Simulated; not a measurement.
# Si2HoCr2, r2SCAN: a self-consistent calculation at fixed positions

Program: an electronic-structure code (development build), plane waves with its own PAW datasets. The cell matches entry 1521632 of the Crystallography Open Database, at 0.976 times its volume per atom.

## Input

Lengths are in Å, energies in eV and positions fractional. Keys for the starting density, mixing and convergence are left out.

```yaml
crystal:
  lattice:
    - [0.0, 3.861132, 0.0]
    - [3.861132, 0.0, 0.0]
    - [1.930566, 1.930566, -5.259211]
  atoms:
    - { symbol: Si, position: [0.3861, 0.3861, 0.2278] }
    - { symbol: Si, position: [0.6139, 0.6139, 0.7722] }
    - { symbol: Ho, position: [0.0, 0.0, 0.0] }
    - { symbol: Cr, position: [0.75, 0.25, 0.5] }
    - { symbol: Cr, position: [0.25, 0.75, 0.5] }
kpoints:
  mp_grid: { grid: [5, 5, 4], shift: [0.5, 0.5, 0.5] }
magnetization:
  spin_polarized: false
scf:
  occupations: { method: fermi_dirac }
hamiltonian:
  pseudopotentials: { kind: paw }
  xc: r2scan
basis:
  ecutwfc: 500
```

## Result

- Free energy: -19372.8600 eV per cell, -3874.5720 eV per atom (its zero depends on the PAW datasets)
- Energy extrapolated to zero smearing: -19372.6158 eV per cell
- Valence electrons: 57
- k-points at the start of the run: 50 (the crystal's symmetry wasn't imposed)
- Spin: not polarised

Electrons near each atom are the smooth valence density's integral over a sphere (radii in Å: Si 1.40, Ho 1.40, Cr 1.40). The spheres may overlap, only waves up to 11 Å⁻¹ are summed, and the values aren't ionic charges.

| Atom | Electrons |
|---|---|
| Si 1 | 3.87 |
| Si 2 | 3.87 |
| Ho 3 | 18.98 |
| Cr 4 | 13.66 |
| Cr 5 | 13.66 |

Long-wave Fourier components of the smooth valence density, as its integral over the cell times exp(-iG·r), in electrons:

| h k l | d, Å | Re | Im |
|---|---|---|---|
| 0 0 1 | 5.259 | -5.81 | 0.00 |
| 0 1 0 | 3.625 | 12.6 | 0.00 |
| 0 1 1 | 3.625 | 12.6 | 0.00 |
| 1 0 0 | 3.625 | 12.6 | 0.00 |
| 1 0 1 | 3.625 | 12.6 | 0.00 |
| 1 1 1 | 2.730 | -3.27 | 0.00 |
| 1 -1 0 | 2.730 | -3.27 | 0.00 |
| 0 0 2 | 2.630 | 27.7 | 0.00 |
| 0 1 2 | 2.596 | 12.9 | 0.00 |
| 0 1 -1 | 2.596 | 12.9 | 0.00 |
| 1 0 2 | 2.596 | 12.9 | 0.00 |
| 1 0 -1 | 2.596 | 12.9 | 0.00 |
| 1 1 0 | 2.423 | 27.4 | 0.00 |
| 1 1 2 | 2.423 | 27.4 | 0.00 |

This state isn't known to be the ground state.
